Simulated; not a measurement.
# Ba2CoO6W, BLYP: a self-consistent calculation at fixed positions

Program: an electronic-structure code (development build), plane waves with its own PAW datasets. The cell is strained, with displaced atoms. It was generated, and needn't be a real material.

## Input

Lengths are in Å, energies in eV and positions fractional. Keys for the starting density, mixing and convergence are left out.

```yaml
crystal:
  lattice:
    - [-0.039397, 4.163449, 4.144678]
    - [4.142431, -0.007984, 4.113264]
    - [4.132659, 4.122263, 0.001788]
  atoms:
    - { symbol: Ba, position: [0.256575, 0.241402, 0.276095] }
    - { symbol: Ba, position: [0.754844, 0.738643, 0.750784] }
    - { symbol: Co, position: [0.971448, 0.045951, 0.011229] }
    - { symbol: O, position: [0.7499, 0.255407, 0.253534] }
    - { symbol: O, position: [0.276826, 0.739819, 0.250195] }
    - { symbol: O, position: [0.249028, 0.735542, 0.781002] }
    - { symbol: O, position: [0.747402, 0.224984, 0.749384] }
    - { symbol: O, position: [0.253753, 0.246318, 0.746701] }
    - { symbol: O, position: [0.736158, 0.71962, 0.254662] }
    - { symbol: W, position: [0.503408, 0.500289, 0.497723] }
kpoints:
  mp_grid: { grid: [4, 4, 4], shift: [0.0, 0.0, 0.5] }
magnetization:
  spin_polarized: false
scf:
  occupations: { method: gaussian, width: 0.013 }
  lower_state_search: "off"
hamiltonian:
  pseudopotentials: { kind: paw }
  xc: blyp
basis:
  ecutwfc: 420
```

## Result

- Free energy: -30903.3497 eV per cell, -3090.3350 eV per atom (its zero depends on the PAW datasets)
- Energy extrapolated to zero smearing: -30903.3490 eV per cell
- Valence electrons: 87
- k-points at the start of the run: 32
- Spin: not polarised

Electrons near each atom are the smooth valence density's integral over a sphere (radii in Å: Ba 1.40, Co 1.39, O 0.95, W 1.40). The spheres may overlap, only waves up to 11 Å⁻¹ are summed, and the values aren't ionic charges.

| Atom | Electrons |
|---|---|
| Ba 1 | 7.38 |
| Ba 2 | 7.39 |
| Co 3 | 16.65 |
| O 4 | 5.72 |
| O 5 | 5.67 |
| O 6 | 5.59 |
| O 7 | 5.66 |
| O 8 | 5.66 |
| O 9 | 5.72 |
| W 10 | 12.81 |

Long-wave Fourier components of the smooth valence density, as its integral over the cell times exp(-iG·r), in electrons:

| h k l | d, Å | Re | Im |
|---|---|---|---|
| 1 0 0 | 4.828 | 2.58 | 2.84 |
| 0 1 0 | 4.779 | 2.67 | -4.25 |
| 1 1 1 | 4.768 | 2.87 | -2.84 |
| 0 0 1 | 4.765 | 4.13 | -1.11 |
| 0 1 1 | 4.157 | 22.2 | -1.54 |
| 1 0 1 | 4.146 | 23.2 | 2.76 |
| 1 1 0 | 4.128 | 23.2 | -2.80 |
| 1 -1 0 | 2.953 | 15.9 | 6.05 |
| 1 0 -1 | 2.939 | 16.6 | 1.12 |
| 2 1 1 | 2.937 | 17.4 | -2.59 |
| 1 2 1 | 2.919 | 15.7 | -6.03 |
| 1 1 2 | 2.918 | 16.5 | -1.47 |
| 0 1 -1 | 2.914 | 16.4 | -2.61 |
| 1 -1 -1 | 2.519 | 3.09 | 6.10 |

This state isn't known to be the ground state.
